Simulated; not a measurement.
# Mn2O6Y2, r2SCAN: a self-consistent calculation at fixed positions

Program: an electronic-structure code (development build), plane waves with its own PAW datasets. The cell is a known structure type with other elements put in, at an estimated volume. It was generated, and needn't be a real material.

## Input

Lengths are in Å, energies in eV and positions fractional. Keys for the starting density, mixing and convergence are left out.

```yaml
crystal:
  lattice:
    - [0.0, 4.081613, 4.081613]
    - [4.081613, 0.0, 4.081613]
    - [4.081613, 4.081613, 0.0]
  atoms:
    - { symbol: Mn, position: [0.0, 0.0, 0.0], spin: 4.0 }
    - { symbol: Mn, position: [0.5, 0.5, 0.5], spin: 4.0 }
    - { symbol: O, position: [0.75, 0.25, 0.25] }
    - { symbol: O, position: [0.25, 0.75, 0.75] }
    - { symbol: O, position: [0.25, 0.75, 0.25] }
    - { symbol: O, position: [0.75, 0.25, 0.75] }
    - { symbol: O, position: [0.25, 0.25, 0.75] }
    - { symbol: O, position: [0.75, 0.75, 0.25] }
    - { symbol: "Y", position: [0.25, 0.25, 0.25] }
    - { symbol: "Y", position: [0.75, 0.75, 0.75] }
kpoints:
  mp_grid: { grid: [4, 4, 4], shift: [0.0, 0.0, 0.0] }
magnetization:
  spin_polarized: true
scf:
  occupations: { method: fermi_dirac, width: 0.0903 }
hamiltonian:
  pseudopotentials: { kind: paw }
  xc: r2scan
basis:
  ecutwfc: 500
```

## Result

- Free energy: -18948.5227 eV per cell, -1894.8523 eV per atom (its zero depends on the PAW datasets)
- Energy extrapolated to zero smearing: -18948.4957 eV per cell
- Valence electrons: 88
- k-points at the start of the run: 8
- Spin: collinear
- Total spin moment of the cell: about 8.0 μB

Electrons near each atom are the smooth valence density's integral over a sphere (radii in Å: Mn 1.40, O 0.95, Y 1.40). The spheres may overlap, only waves up to 11 Å⁻¹ are summed, and the values aren't ionic charges. The spin moments are the program's own, from other spheres that don't overlap.

| Atom | Electrons | Spin moment, μB |
|---|---|---|
| Mn 1 | 14.70 | 3.51 |
| Mn 2 | 14.70 | 3.51 |
| O 3 | 5.64 | 0.01 |
| O 4 | 5.64 | 0.01 |
| O 5 | 5.64 | 0.01 |
| O 6 | 5.64 | 0.01 |
| O 7 | 5.64 | 0.01 |
| O 8 | 5.64 | 0.01 |
| Y 9 | 8.38 | 0.01 |
| Y 10 | 8.38 | 0.01 |

Long-wave Fourier components of the smooth valence density, as the integral over the cell of the density times exp(-iG·r), in electrons:

| h k l | d, Å | Re | Im |
|---|---|---|---|
| 0 1 1 | 4.082 | 20.7 | 0.00 |
| 1 0 1 | 4.082 | 20.7 | 0.00 |
| 1 1 0 | 4.082 | 20.7 | 0.00 |
| 0 1 -1 | 2.886 | 20.9 | 0.00 |
| 1 0 -1 | 2.886 | 20.9 | 0.00 |
| 1 1 2 | 2.886 | 20.9 | 0.00 |
| 1 2 1 | 2.886 | 20.9 | 0.00 |
| 1 -1 0 | 2.886 | 20.9 | 0.00 |
| 2 1 1 | 2.886 | 20.9 | 0.00 |
| 0 0 2 | 2.357 | -12.3 | 0.00 |
| 0 2 0 | 2.357 | -12.3 | 0.00 |
| 2 0 0 | 2.357 | -12.3 | 0.00 |
| 2 2 2 | 2.357 | -12.3 | 0.00 |
| 0 2 2 | 2.041 | 39.7 | 0.00 |

This state isn't known to be the ground state.
